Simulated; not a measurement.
# RuSrO2, a composed functional: a self-consistent calculation at fixed positions

Program: an electronic-structure code (development build), plane waves with its own PAW datasets. The cell is a known structure type with other elements put in, then strained and with its atoms displaced. It was generated, and needn't be a real material.

## Input

Lengths are in Å, energies in eV and positions fractional. Keys for the starting density, mixing and convergence are left out.

```yaml
crystal:
  lattice:
    - [1.624708, 2.812059, -0.032219]
    - [-1.558305, 2.773721, -0.040897]
    - [-0.006327, -1.93881, 5.977186]
  atoms:
    - { symbol: Ru, position: [0.515784, 0.454594, 0.502396], spin: 2.0 }
    - { symbol: Sr, position: [0.948291, 0.953687, 0.971604] }
    - { symbol: O, position: [0.202542, 0.217351, 0.69911] }
    - { symbol: O, position: [0.713875, 0.762593, 0.292214] }
kpoints:
  mp_grid: { grid: [4, 4, 2], shift: [0, 0, 0] }
magnetization:
  spin_polarized: true
scf:
  occupations: { method: fermi_dirac }
hamiltonian:
  pseudopotentials: { kind: paw }
  xc: { preset: r2scan0, exx: 0.293 }
basis:
  ecutwfc: 500
```

## Result

The hybrid ran on the mesh above. Its free energy and density were then corrected to a 6×7×3 mesh, by adding the change that an r2SCAN run showed between the two meshes.

- Free energy: -10580.4742 eV per cell, -2645.1185 eV per atom (its zero depends on the PAW datasets)
- Valence electrons: 38
- k-points at the start of the run: 20
- Spin: collinear, with every site's spin moment under 0.01 μB

Electrons near each atom are the smooth valence density's integral over a sphere (radii in Å: Ru 1.40, Sr 1.40, O 0.95). The spheres may overlap, only waves up to 11 Å⁻¹ are summed, and the values aren't ionic charges.

| Atom | Electrons |
|---|---|
| Ru 1 | 15.04 |
| Sr 2 | 8.19 |
| O 3 | 5.76 |
| O 4 | 5.69 |

Long-wave Fourier components of the smooth valence density, as its integral over the cell times exp(-iG·r), in electrons:

| h k l | d, Å | Re | Im |
|---|---|---|---|
| 0 0 1 | 5.951 | -9.50 | 1.49 |
| 0 0 2 | 2.976 | 6.15 | 0.88 |
| 1 1 -1 | 2.769 | -4.02 | 0.29 |
| 1 0 0 | 2.757 | -4.62 | 2.30 |
| 0 1 0 | 2.698 | -3.28 | -1.19 |
| 1 0 -1 | 2.672 | 4.71 | -2.02 |
| 1 1 0 | 2.645 | 3.92 | 1.23 |
| 0 1 -1 | 2.630 | 3.86 | 2.69 |
| 1 1 -2 | 2.395 | 17.4 | 4.39 |
| 1 0 1 | 2.360 | 17.0 | 2.71 |
| 0 1 1 | 2.315 | 16.4 | 3.92 |
| 1 0 -2 | 2.209 | -0.53 | 1.13 |
| 0 1 -2 | 2.191 | -0.79 | -2.28 |
| 1 1 1 | 2.172 | -1.88 | 1.87 |

This state isn't known to be the ground state.
